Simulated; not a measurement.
# O4ClPrBi2, r2SCAN: a self-consistent calculation at fixed positions

Program: an electronic-structure code (development build), plane waves with its own PAW datasets. The cell is a crystal's, with a point defect. It was generated, and needn't be a real material. It carries a charge of -1 e.

## Input

Lengths are in Å, energies in eV and positions fractional. Keys for the starting density, mixing and convergence are left out.

```yaml
crystal:
  lattice:
    - [3.790462, 0.02664, 0.003219]
    - [0.02664, 3.793762, -0.064861]
    - [0.007801, -0.157193, 9.20793]
  atoms:
    - { symbol: O, position: [0.571482, 0.90148, 0.845539] }
    - { symbol: O, position: [0.991304, 0.490964, 0.846409] }
    - { symbol: O, position: [0.482711, 0.019882, 0.129544] }
    - { symbol: O, position: [0.013044, 0.507488, 0.159006] }
    - { symbol: Cl, position: [0.037925, 0.007365, 0.48487] }
    - { symbol: Pr, position: [0.00486, 0.910495, 0.01533] }
    - { symbol: Bi, position: [0.544267, 0.492124, 0.706557] }
    - { symbol: Bi, position: [0.550612, 0.525522, 0.284063] }
kpoints:
  mp_grid: { grid: [5, 5, 2], shift: [0.5, 0.0, 0.5] }
magnetization:
  spin_polarized: false
scf:
  occupations: { method: cold, width: 0.0322 }
  lower_state_search: standard
hamiltonian:
  pseudopotentials: { kind: paw }
  xc: r2scan
total_charge: -1
basis:
  ecutwfc: 500
```

## Result

- Free energy: -35118.5753 eV per cell, -4389.8219 eV per atom (its zero depends on the PAW datasets)
- Energy extrapolated to zero smearing: -35118.5746 eV per cell
- Valence electrons: 75
- k-points at the start of the run: 25
- Spin: not polarised

Electrons near each atom are the smooth valence density's integral over a sphere (radii in Å: O 0.95, Cl 1.28, Pr 1.40, Bi 1.40). The spheres may overlap, only waves up to 11 Å⁻¹ are summed, and the values aren't ionic charges.

| Atom | Electrons |
|---|---|
| O 1 | 5.81 |
| O 2 | 5.77 |
| O 3 | 5.80 |
| O 4 | 5.86 |
| Cl 5 | 6.26 |
| Pr 6 | 10.92 |
| Bi 7 | 12.98 |
| Bi 8 | 12.85 |

Long-wave Fourier components of the smooth valence density, as the integral over the cell of the density times exp(-iG·r), in electrons:

| h k l | d, Å | Re | Im |
|---|---|---|---|
| 0 0 1 | 9.204 | 12.3 | -1.43 |
| 0 0 2 | 4.602 | -11.9 | -1.97 |
| 0 1 0 | 3.792 | -9.11 | 7.05 |
| 1 0 0 | 3.790 | -6.16 | 5.84 |
| 0 1 -1 | 3.549 | 6.35 | 6.02 |
| 1 0 1 | 3.507 | 4.17 | -0.92 |
| 1 0 -1 | 3.502 | 9.04 | 1.45 |
| 0 1 1 | 3.465 | 5.94 | 3.70 |
| 0 0 3 | 3.068 | -4.30 | -3.18 |
| 0 1 -2 | 2.977 | 26.2 | 1.63 |
| 1 0 2 | 2.929 | 17.2 | -4.26 |
| 1 0 -2 | 2.923 | 22.4 | -6.66 |
| 0 1 2 | 2.878 | 19.9 | 0.52 |
| 1 1 0 | 2.700 | 3.21 | -3.73 |

This state isn't known to be the ground state. Spin polarisation was switched off, and a magnetic state may lie much lower.
